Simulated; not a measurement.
# LaSn3, r2SCANh: a self-consistent calculation at fixed positions

Program: an electronic-structure code (development build), plane waves with its own PAW datasets. The cell is a known structure type with other elements put in, at an estimated volume. It was generated, and needn't be a real material.

## Input

Lengths are in Å, energies in eV and positions fractional. Keys for the starting density, mixing and convergence are left out.

```yaml
crystal:
  lattice:
    - [4.715295, 0.0, 0.0]
    - [0.0, 4.715295, 0.0]
    - [0.0, 0.0, 4.715295]
  atoms:
    - { symbol: La, position: [0.0, 0.0, 0.0] }
    - { symbol: Sn, position: [0.0, 0.5, 0.5] }
    - { symbol: Sn, position: [0.5, 0.0, 0.5] }
    - { symbol: Sn, position: [0.5, 0.5, 0.0] }
kpoints:
  mp_grid: { grid: [2, 2, 2], shift: [0, 0, 0] }
magnetization:
  spin_polarized: false
scf:
  occupations: { method: gaussian, width: 0.0181 }
hamiltonian:
  pseudopotentials: { kind: paw }
  xc: r2scanh
basis:
  ecutwfc: 500
```

## Result

The hybrid ran on the mesh above. Its free energy and density were then corrected to a 4×4×4 mesh, by adding the change that an r2SCAN run showed between the two meshes.

- Free energy: -24382.6131 eV per cell, -6095.6533 eV per atom (its zero depends on the PAW datasets)
- Valence electrons: 53
- k-points at the start of the run: 4
- Spin: not polarised

Electrons near each atom are the smooth valence density's integral over a sphere (radii in Å: La 1.40, Sn 1.40). The spheres may overlap, only waves up to 11 Å⁻¹ are summed, and the values aren't ionic charges.

| Atom | Electrons |
|---|---|
| La 1 | 8.26 |
| Sn 2 | 12.26 |
| Sn 3 | 12.26 |
| Sn 4 | 12.26 |

Long-wave Fourier components of the smooth valence density, as its integral over the cell times exp(-iG·r), in electrons:

| h k l | d, Å | Re | Im |
|---|---|---|---|
| 0 0 1 | 4.715 | -3.95 | 0.00 |
| 0 1 0 | 4.715 | -3.95 | 0.00 |
| 1 0 0 | 4.715 | -3.95 | 0.00 |
| 0 1 1 | 3.334 | -4.29 | 0.00 |
| 0 1 -1 | 3.334 | -4.29 | 0.00 |
| 1 0 1 | 3.334 | -4.29 | 0.00 |
| 1 0 -1 | 3.334 | -4.29 | 0.00 |
| 1 1 0 | 3.334 | -4.29 | 0.00 |
| 1 -1 0 | 3.334 | -4.29 | 0.00 |
| 1 1 1 | 2.722 | 25.6 | 0.00 |
| 1 1 -1 | 2.722 | 25.6 | 0.00 |
| 1 -1 1 | 2.722 | 25.6 | 0.00 |
| 1 -1 -1 | 2.722 | 25.6 | 0.00 |
| 0 0 2 | 2.358 | 21.5 | 0.00 |

This state isn't known to be the ground state.
